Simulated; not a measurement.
# Pb4Cd4Li8, PBE: a self-consistent calculation at fixed positions

Program: an electronic-structure code (development build), plane waves with its own PAW datasets. The cell is a slab in vacuum. It was generated, and needn't be a real material.

## Input

Lengths are in Å, energies in eV and positions fractional. Keys for the starting density, mixing and convergence are left out.

```yaml
crystal:
  lattice:
    - [4.812166, 0.0, 0.0]
    - [2.372127, 4.139257, 0.0]
    - [0.0, 0.0, 31.87965555]
  atoms:
    - { symbol: Pb, position: [0.57983, 0.503575, 0.26662772] }
    - { symbol: Pb, position: [0.865039, 0.893912, 0.39197576] }
    - { symbol: Pb, position: [0.194719, 0.255912, 0.53436478] }
    - { symbol: Pb, position: [0.557932, 0.436781, 0.64081945] }
    - { symbol: Cd, position: [0.21895, 0.221661, 0.34386001] }
    - { symbol: Cd, position: [0.649387, 0.430777, 0.47240959] }
    - { symbol: Cd, position: [0.936873, 0.792844, 0.5815579] }
    - { symbol: Cd, position: [0.208732, 0.185296, 0.71455475] }
    - { symbol: Li, position: [0.553881, 0.500052, 0.35752882] }
    - { symbol: Li, position: [0.887514, 0.885764, 0.49792487] }
    - { symbol: Li, position: [0.168675, 0.202937, 0.6133973] }
    - { symbol: Li, position: [0.653447, 0.518379, 0.73337228] }
    - { symbol: Li, position: [0.913832, 0.840833, 0.30638451] }
    - { symbol: Li, position: [0.209551, 0.258924, 0.43755506] }
    - { symbol: Li, position: [0.55353, 0.499889, 0.55644706] }
    - { symbol: Li, position: [0.942381, 0.856744, 0.67103319] }
kpoints:
  mp_grid: { grid: [4, 4, 1], shift: [0.5, 0.0, 0.0] }
magnetization:
  spin_polarized: false
scf:
  occupations: { method: cold, width: 0.0295 }
  lower_state_search: "off"
hamiltonian:
  pseudopotentials: { kind: paw }
  xc: pbe
efield:
  axis: 3
  dipole_correction: true
basis:
  ecutwfc: 420
```

## Result

- Free energy: -82281.2304 eV per cell, -5142.5769 eV per atom (its zero depends on the PAW datasets)
- Energy extrapolated to zero smearing: -82281.2299 eV per cell
- Valence electrons: 160
- k-points at the start of the run: 8
- Spin: not polarised

Electrons near each atom are the smooth valence density's integral over a sphere (radii in Å: Pb 1.40, Cd 1.40, Li 1.40). The spheres may overlap, only waves up to 11 Å⁻¹ are summed, and the values aren't ionic charges.

| Atom | Electrons |
|---|---|
| Pb 1 | 11.91 |
| Pb 2 | 12.07 |
| Pb 3 | 12.22 |
| Pb 4 | 12.13 |
| Cd 5 | 18.72 |
| Cd 6 | 18.75 |
| Cd 7 | 18.83 |
| Cd 8 | 18.70 |
| Li 9 | 2.79 |
| Li 10 | 2.81 |
| Li 11 | 2.92 |
| Li 12 | 2.57 |
| Li 13 | 2.67 |
| Li 14 | 2.63 |
| Li 15 | 2.94 |
| Li 16 | 2.72 |

Long-wave Fourier components of the smooth valence density, as its integral over the cell times exp(-iG·r), in electrons:

| h k l | d, Å | Re | Im |
|---|---|---|---|
| 0 0 1 | 31.880 | -102 | 2.65 |
| 0 0 2 | 15.940 | 3.03 | -4.32 |
| 0 0 3 | 10.627 | 29.6 | 5.02 |
| 0 0 4 | 7.970 | 0.64 | -8.73 |
| 0 0 5 | 6.376 | -16.4 | 15.7 |
| 0 0 6 | 5.313 | -1.20 | -13.4 |
| 0 0 7 | 4.554 | 8.33 | -7.69 |
| 1 0 0 | 4.175 | 6.55 | -3.30 |
| 1 1 0 | 4.146 | -3.49 | -4.24 |
| 1 0 1 | 4.140 | 0.20 | 3.14 |
| 1 0 -1 | 4.140 | -18.3 | -14.1 |
| 0 1 0 | 4.139 | -14.3 | -28.2 |
| 1 1 1 | 4.111 | -0.23 | -12.1 |
| 1 1 -1 | 4.111 | -0.33 | -0.18 |

This state isn't known to be the ground state.
